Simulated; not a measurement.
# ZrO6GeTeC, r2SCAN: a self-consistent calculation at fixed positions

Program: an electronic-structure code (development build), plane waves with its own PAW datasets. The cell is a crystal's, with a point defect. It was generated, and needn't be a real material.

## Input

Lengths are in Å, energies in eV and positions fractional. Keys for the starting density, mixing and convergence are left out.

```yaml
crystal:
  lattice:
    - [2.615619, 4.421177, 0.015889]
    - [-2.541298, 4.378268, -0.013041]
    - [0.030862, 0.001754, 5.35151]
  atoms:
    - { symbol: Zr, position: [0.015948, 0.990776, 0.005245] }
    - { symbol: O, position: [0.393133, 0.61671, 0.315185] }
    - { symbol: O, position: [0.991192, 0.365832, 0.317895] }
    - { symbol: O, position: [0.629906, 0.997979, 0.305406] }
    - { symbol: O, position: [0.99174, 0.628022, 0.687531] }
    - { symbol: O, position: [0.622361, 0.379438, 0.689261] }
    - { symbol: O, position: [0.372913, 0.990642, 0.693517] }
    - { symbol: Ge, position: [0.640934, 0.680418, 0.497765] }
    - { symbol: Te, position: [0.329833, 0.328349, 0.497465] }
    - { symbol: C, position: [0.155143, 0.941295, 0.497943] }
kpoints:
  mp_grid: { grid: [4, 4, 4], shift: [0.5, 0.0, 0.0] }
magnetization:
  spin_polarized: false
scf:
  occupations: { method: fermi_dirac, width: 0.0453 }
  lower_state_search: "off"
hamiltonian:
  pseudopotentials: { kind: paw }
  xc: r2scan
total_charge: 2
basis:
  ecutwfc: 500
```

## Result

- Free energy: -19165.2983 eV per cell, -1916.5298 eV per atom (its zero depends on the PAW datasets)
- Energy extrapolated to zero smearing: -19165.2936 eV per cell
- Valence electrons: 80
- k-points at the start of the run: 32
- Spin: not polarised

Electrons near each atom are the smooth valence density's integral over a sphere (radii in Å: Zr 1.40, O 0.95, Ge 1.40, Te 1.40, C 1.06). The spheres may overlap, only waves up to 11 Å⁻¹ are summed, and the values aren't ionic charges.

| Atom | Electrons |
|---|---|
| Zr 1 | 9.18 |
| O 2 | 5.86 |
| O 3 | 5.73 |
| O 4 | 5.75 |
| O 5 | 5.71 |
| O 6 | 5.73 |
| O 7 | 5.84 |
| Ge 8 | 14.71 |
| Te 9 | 15.22 |
| C 10 | 3.51 |

Long-wave Fourier components of the smooth valence density, as its integral over the cell times exp(-iG·r), in electrons:

| h k l | d, Å | Re | Im |
|---|---|---|---|
| 0 0 1 | 5.351 | -31.5 | -0.59 |
| 1 0 0 | 4.481 | -7.61 | -3.68 |
| 0 1 0 | 4.416 | -3.96 | 1.44 |
| 1 1 0 | 4.399 | -4.52 | -3.30 |
| 1 0 1 | 3.453 | 18.0 | 2.30 |
| 0 1 -1 | 3.422 | 15.8 | -0.25 |
| 1 0 -1 | 3.419 | 16.8 | 1.75 |
| 1 1 1 | 3.399 | 15.0 | 2.04 |
| 1 1 -1 | 3.397 | 15.4 | 2.37 |
| 0 1 1 | 3.390 | 14.3 | -1.26 |
| 0 0 2 | 2.676 | 6.27 | 0.61 |
| 1 -1 0 | 2.578 | 11.5 | -0.47 |
| 2 1 0 | 2.568 | 9.24 | 0.02 |
| 1 2 0 | 2.531 | 11.6 | 0.01 |

This state isn't known to be the ground state.
